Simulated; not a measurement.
# NaLi5Sn4, r2SCAN: a self-consistent calculation at fixed positions

Program: an electronic-structure code (development build), plane waves with its own PAW datasets. The cell matches entry 7221391 of the Crystallography Open Database, at 1.017 times its volume per atom.

## Input

Lengths are in Å, energies in eV and positions fractional. Keys for the starting density, mixing and convergence are left out.

```yaml
crystal:
  lattice:
    - [4.736676, 0.0, 0.0]
    - [-2.368338, 4.102082, 0.0]
    - [-2.368338, 1.367361, 10.633215]
  atoms:
    - { symbol: Na, position: [0.499, 0.501, 0.497] }
    - { symbol: Li, position: [0.591, 0.409, 0.773] }
    - { symbol: Li, position: [0.939, 0.061, 0.817] }
    - { symbol: Sn, position: [0.7673, 0.2327, 0.3019] }
    - { symbol: Sn, position: [0.6785, 0.3215, 0.0355] }
    - { symbol: Li, position: [0.855, 0.145, 0.565] }
    - { symbol: Sn, position: [0.2213, 0.7787, 0.6639] }
    - { symbol: Li, position: [0.06, 0.94, 0.18] }
    - { symbol: Sn, position: [0.3137, 0.6863, 0.9411] }
    - { symbol: Li, position: [0.138, 0.862, 0.414] }
kpoints:
  mp_grid: { grid: [5, 5, 2], shift: [0.0, 0.0, 0.5] }
magnetization:
  spin_polarized: false
scf:
  occupations: { method: fermi_dirac, width: 0.1266 }
  lower_state_search: "off"
hamiltonian:
  pseudopotentials: { kind: paw }
  xc: r2scan
basis:
  ecutwfc: 500
```

## Result

- Free energy: -26671.2339 eV per cell, -2667.1234 eV per atom (its zero depends on the PAW datasets)
- Energy extrapolated to zero smearing: -26671.1730 eV per cell
- Valence electrons: 80
- k-points at the start of the run: 15
- Spin: not polarised

Electrons near each atom are the smooth valence density's integral over a sphere (radii in Å: Na 1.40, Li 1.40, Sn 1.40). The spheres may overlap, only waves up to 11 Å⁻¹ are summed, and the values aren't ionic charges.

| Atom | Electrons |
|---|---|
| Na 1 | 8.33 |
| Li 2 | 2.67 |
| Li 3 | 2.58 |
| Sn 4 | 12.28 |
| Sn 5 | 12.32 |
| Li 6 | 2.71 |
| Sn 7 | 12.36 |
| Li 8 | 2.53 |
| Sn 9 | 12.29 |
| Li 10 | 2.75 |

Long-wave Fourier components of the smooth valence density, as the integral over the cell of the density times exp(-iG·r), in electrons:

| h k l | d, Å | Re | Im |
|---|---|---|---|
| 0 0 1 | 10.633 | 3.23 | 2.96 |
| 0 0 2 | 5.317 | 9.33 | 0.88 |
| 0 1 0 | 4.069 | -7.93 | -1.03 |
| 1 0 0 | 4.069 | -7.93 | 1.03 |
| 1 -1 -1 | 4.069 | -7.93 | -1.03 |
| 0 1 1 | 3.973 | -22.0 | -3.89 |
| 1 0 -1 | 3.973 | -22.0 | 3.89 |
| 1 -1 0 | 3.973 | -22.0 | -3.89 |
| 0 1 -1 | 3.648 | 15.5 | -0.41 |
| 1 0 1 | 3.648 | 15.5 | 0.41 |
| 1 -1 -2 | 3.648 | 15.6 | -0.41 |
| 0 0 3 | 3.544 | 16.5 | 5.95 |
| 0 1 2 | 3.450 | -10.9 | 0.42 |
| 1 0 -2 | 3.450 | -10.9 | -0.42 |

This state isn't known to be the ground state.
